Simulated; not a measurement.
# Hf2Si2Se2, PBE: a self-consistent calculation at fixed positions

Program: an electronic-structure code (development build), plane waves with its own PAW datasets. The cell matches entry 1538433 of the Crystallography Open Database, at 1.043 times its volume per atom.

## Input

Lengths are in Å, energies in eV and positions fractional. Keys for the starting density, mixing and convergence are left out.

```yaml
crystal:
  lattice:
    - [3.681517, 0.0, 0.0]
    - [0.0, 3.681517, 0.0]
    - [0.0, 0.0, 8.438077]
  atoms:
    - { symbol: Hf, position: [0.0, 0.5, 0.259] }
    - { symbol: Hf, position: [0.5, 0.0, 0.741] }
    - { symbol: Si, position: [0.0, 0.0, 0.0] }
    - { symbol: Si, position: [0.5, 0.5, 0.0] }
    - { symbol: Se, position: [0.0, 0.5, 0.615] }
    - { symbol: Se, position: [0.5, 0.0, 0.385] }
kpoints:
  mp_grid: { grid: [5, 5, 2], shift: [0.5, 0.5, 0.0] }
magnetization:
  spin_polarized: false
scf:
  occupations: { method: fermi_dirac }
  lower_state_search: "off"
hamiltonian:
  pseudopotentials: { kind: paw }
  xc: pbe
basis:
  ecutwfc: 420
```

## Result

- Free energy: -43658.2739 eV per cell, -7276.3790 eV per atom (its zero depends on the PAW datasets)
- Energy extrapolated to zero smearing: -43658.2428 eV per cell
- Valence electrons: 92
- k-points at the start of the run: 12
- Spin: not polarised

Electrons near each atom are the smooth valence density's integral over a sphere (radii in Å: Hf 1.40, Si 1.40, Se 1.40). The spheres may overlap, only waves up to 11 Å⁻¹ are summed, and the values aren't ionic charges.

| Atom | Electrons |
|---|---|
| Hf 1 | 23.90 |
| Hf 2 | 23.90 |
| Si 3 | 3.45 |
| Si 4 | 3.45 |
| Se 5 | 15.17 |
| Se 6 | 15.17 |

Long-wave Fourier components of the smooth valence density, as its integral over the cell times exp(-iG·r), in electrons:

| h k l | d, Å | Re | Im |
|---|---|---|---|
| 0 0 1 | 8.438 | -18.5 | 0.00 |
| 0 0 2 | 4.219 | -33.7 | 0.00 |
| 0 1 1 | 3.374 | 0.00 | 21.7 |
| 0 1 -1 | 3.374 | 0.00 | -21.7 |
| 1 0 1 | 3.374 | 0.00 | -21.7 |
| 1 0 -1 | 3.374 | 0.00 | 21.7 |
| 0 0 3 | 2.813 | 18.8 | 0.00 |
| 0 1 2 | 2.774 | 0.00 | 16.9 |
| 0 1 -2 | 2.774 | 0.00 | -16.9 |
| 1 0 2 | 2.774 | 0.00 | -16.9 |
| 1 0 -2 | 2.774 | 0.00 | 16.9 |
| 1 1 0 | 2.603 | -49.7 | 0.00 |
| 1 -1 0 | 2.603 | -49.7 | 0.00 |
| 1 1 1 | 2.487 | 17.0 | 0.00 |

This state isn't known to be the ground state.
